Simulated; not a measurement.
# Sb2Mn2Ni, r2SCAN: a self-consistent calculation at fixed positions

Program: an electronic-structure code (development build), plane waves with its own PAW datasets. The cell is a known structure type with other elements put in, at an estimated volume. It was generated, and needn't be a real material.

## Input

Lengths are in Å, energies in eV and positions fractional. Keys for the starting density, mixing and convergence are left out.

```yaml
crystal:
  lattice:
    - [4.219913, 0.0, 0.0]
    - [-2.109957, 3.654556, 0.0]
    - [0.0, 0.0, 7.073203]
  atoms:
    - { symbol: Sb, position: [0.3333, 0.6667, 0.26] }
    - { symbol: Sb, position: [0.6667, 0.3333, 0.74] }
    - { symbol: Mn, position: [0.3333, 0.6667, 0.62] }
    - { symbol: Mn, position: [0.6667, 0.3333, 0.38] }
    - { symbol: Ni, position: [0.0, 0.0, 0.0] }
kpoints:
  mp_grid: { grid: [5, 5, 3], shift: [0.0, 0.0, 0.5] }
magnetization:
  spin_polarized: false
scf:
  occupations: { method: gaussian, width: 0.1933 }
  lower_state_search: "off"
hamiltonian:
  pseudopotentials: { kind: paw }
  xc: r2scan
basis:
  ecutwfc: 500
```

## Result

- Free energy: -26646.1364 eV per cell, -5329.2273 eV per atom (its zero depends on the PAW datasets)
- Energy extrapolated to zero smearing: -26646.0329 eV per cell
- Valence electrons: 78
- k-points at the start of the run: 24
- Spin: not polarised

Electrons near each atom are the smooth valence density's integral over a sphere (radii in Å: Sb 1.40, Mn 1.40, Ni 1.38). The spheres may overlap, only waves up to 11 Å⁻¹ are summed, and the values aren't ionic charges.

| Atom | Electrons |
|---|---|
| Sb 1 | 13.28 |
| Sb 2 | 13.28 |
| Mn 3 | 14.48 |
| Mn 4 | 14.48 |
| Ni 5 | 17.00 |

Long-wave Fourier components of the smooth valence density, as its integral over the cell times exp(-iG·r), in electrons:

| h k l | d, Å | Re | Im |
|---|---|---|---|
| 0 0 1 | 7.073 | -5.00 | 0.00 |
| 0 1 0 | 3.655 | -7.08 | 0.00 |
| 1 0 0 | 3.655 | -7.08 | 0.00 |
| 1 -1 0 | 3.655 | -7.10 | 0.00 |
| 0 0 2 | 3.537 | -3.79 | 0.00 |
| 0 1 1 | 3.247 | 26.0 | 0.00 |
| 0 1 -1 | 3.247 | 19.2 | 0.00 |
| 1 0 1 | 3.247 | 19.2 | 0.00 |
| 1 0 -1 | 3.247 | 26.0 | 0.00 |
| 1 -1 1 | 3.247 | 26.1 | 0.00 |
| 1 -1 -1 | 3.247 | 19.2 | 0.00 |
| 0 1 2 | 2.541 | 33.7 | 0.00 |
| 0 1 -2 | 2.541 | 5.14 | 0.00 |
| 1 0 2 | 2.541 | 5.14 | 0.00 |

This state isn't known to be the ground state.
